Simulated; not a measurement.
# Ca2Br4Rb2, PBE: a self-consistent calculation at fixed positions

Program: an electronic-structure code (development build), plane waves with its own PAW datasets. The cell is a known structure type with other elements put in, then strained and with its atoms displaced. It was generated, and needn't be a real material.

## Input

Lengths are in Å, energies in eV and positions fractional. Keys for the starting density, mixing and convergence are left out.

```yaml
crystal:
  lattice:
    - [-0.044872, 4.463898, 0.012418]
    - [7.778758, -2.309684, 0.001543]
    - [-0.007848, -0.021779, -7.8155]
  atoms:
    - { symbol: Ca, position: [0.128664, 0.19491, 0.246682] }
    - { symbol: Ca, position: [0.918434, 0.804314, 0.777402] }
    - { symbol: Br, position: [0.998156, 0.01258, 0.990253] }
    - { symbol: Br, position: [0.99665, 0.98836, 0.512227] }
    - { symbol: Br, position: [0.301227, 0.609978, 0.765804] }
    - { symbol: Br, position: [0.672242, 0.359594, 0.24498] }
    - { symbol: Rb, position: [0.692141, 0.288072, 0.771025] }
    - { symbol: Rb, position: [0.316033, 0.726241, 0.273028] }
kpoints:
  mp_grid: { grid: [4, 3, 3], shift: [0.5, 0.0, 0.5] }
magnetization:
  spin_polarized: false
scf:
  occupations: { method: fermi_dirac }
  lower_state_search: "off"
hamiltonian:
  pseudopotentials: { kind: paw }
  xc: pbe
basis:
  ecutwfc: 420
```

## Result

- Free energy: -21309.3188 eV per cell, -2663.6648 eV per atom (its zero depends on the PAW datasets)
- Energy extrapolated to zero smearing: -21309.2095 eV per cell
- Valence electrons: 66
- k-points at the start of the run: 18
- Spin: not polarised

Electrons near each atom are the smooth valence density's integral over a sphere (radii in Å: Ca 1.40, Br 1.40, Rb 1.40). The spheres may overlap, only waves up to 11 Å⁻¹ are summed, and the values aren't ionic charges.

| Atom | Electrons |
|---|---|
| Ca 1 | 8.88 |
| Ca 2 | 8.89 |
| Br 3 | 6.34 |
| Br 4 | 6.21 |
| Br 5 | 6.17 |
| Br 6 | 6.22 |
| Rb 7 | 7.47 |
| Rb 8 | 7.46 |

Long-wave Fourier components of the smooth valence density, as its integral over the cell times exp(-iG·r), in electrons:

| h k l | d, Å | Re | Im |
|---|---|---|---|
| 0 0 1 | 7.815 | 2.42 | 0.70 |
| 0 1 0 | 7.755 | 6.65 | -0.71 |
| 0 1 -1 | 5.511 | 9.41 | -0.66 |
| 0 1 1 | 5.499 | -9.55 | -1.95 |
| 1 -1 0 | 4.312 | 7.91 | -1.80 |
| 1 0 0 | 4.266 | 12.2 | -1.70 |
| 0 0 2 | 3.908 | -23.7 | 5.42 |
| 0 2 0 | 3.878 | -12.2 | 0.78 |
| 1 -1 -1 | 3.783 | -4.37 | -0.28 |
| 1 -1 1 | 3.768 | 6.10 | -1.07 |
| 1 0 -1 | 3.754 | 11.3 | -1.08 |
| 1 0 1 | 3.736 | -9.32 | 4.08 |
| 0 1 -2 | 3.493 | 13.0 | 1.24 |
| 0 1 2 | 3.487 | 6.97 | 0.43 |

This state isn't known to be the ground state.
